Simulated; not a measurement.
# CoSc3C4, PBE: a self-consistent calculation at fixed positions

Program: an electronic-structure code (development build), plane waves with its own PAW datasets. The cell is strained, with displaced atoms. It was generated, and needn't be a real material.

## Input

Lengths are in Å, energies in eV and positions fractional. Keys for the starting density, mixing and convergence are left out.

```yaml
crystal:
  lattice:
    - [0.032245, 4.40852, 0.023858]
    - [3.460612, 0.025047, -0.00395]
    - [1.753404, 2.184058, -6.090212]
  atoms:
    - { symbol: Co, position: [0.003638, 0.50227, 0.001341] }
    - { symbol: Sc, position: [0.497604, 0.999822, 0.999057] }
    - { symbol: Sc, position: [0.818567, 0.80869, 0.374929] }
    - { symbol: Sc, position: [0.191465, 0.182598, 0.625184] }
    - { symbol: C, position: [0.45272, 0.622225, 0.760283] }
    - { symbol: C, position: [0.793735, 0.615257, 0.750945] }
    - { symbol: C, position: [0.54297, 0.377016, 0.247685] }
    - { symbol: C, position: [0.20573, 0.375922, 0.24545] }
kpoints:
  mp_grid: { grid: [4, 5, 3], shift: [0.0, 0.5, 0.5] }
magnetization:
  spin_polarized: false
scf:
  occupations: { method: fermi_dirac }
  lower_state_search: "off"
hamiltonian:
  pseudopotentials: { kind: paw }
  xc: pbe
basis:
  ecutwfc: 420
```

## Result

- Free energy: -12540.9212 eV per cell, -1567.6152 eV per atom (its zero depends on the PAW datasets)
- Energy extrapolated to zero smearing: -12540.8668 eV per cell
- Valence electrons: 66
- k-points at the start of the run: 31
- Spin: not polarised

Electrons near each atom are the smooth valence density's integral over a sphere (radii in Å: Co 1.39, Sc 1.40, C 1.06). The spheres may overlap, only waves up to 11 Å⁻¹ are summed, and the values aren't ionic charges.

| Atom | Electrons |
|---|---|
| Co 1 | 17.14 |
| Sc 2 | 9.90 |
| Sc 3 | 9.76 |
| Sc 4 | 9.76 |
| C 5 | 4.04 |
| C 6 | 4.02 |
| C 7 | 4.00 |
| C 8 | 4.03 |

Long-wave Fourier components of the smooth valence density, as the integral over the cell of the density times exp(-iG·r), in electrons:

| h k l | d, Å | Re | Im |
|---|---|---|---|
| 0 0 1 | 6.100 | 12.2 | -0.08 |
| 1 0 0 | 4.160 | 8.54 | -0.72 |
| 1 0 1 | 4.131 | 8.17 | -0.90 |
| 0 1 1 | 3.331 | -8.48 | 0.44 |
| 0 1 0 | 3.327 | -8.55 | 0.23 |
| 0 0 2 | 3.050 | 9.59 | 0.00 |
| 1 0 -1 | 3.005 | -2.53 | 0.02 |
| 1 0 2 | 2.973 | -2.29 | -0.51 |
| 1 1 1 | 2.741 | -1.82 | 0.45 |
| 1 -1 0 | 2.703 | -2.15 | -0.67 |
| 0 1 2 | 2.639 | -10.7 | 0.17 |
| 0 1 -1 | 2.632 | -10.9 | -0.13 |
| 1 1 0 | 2.505 | -24.1 | 0.31 |
| 1 1 2 | 2.496 | -24.1 | 0.80 |

This state isn't known to be the ground state. Spin polarisation was switched off, and a magnetic state may lie much lower.
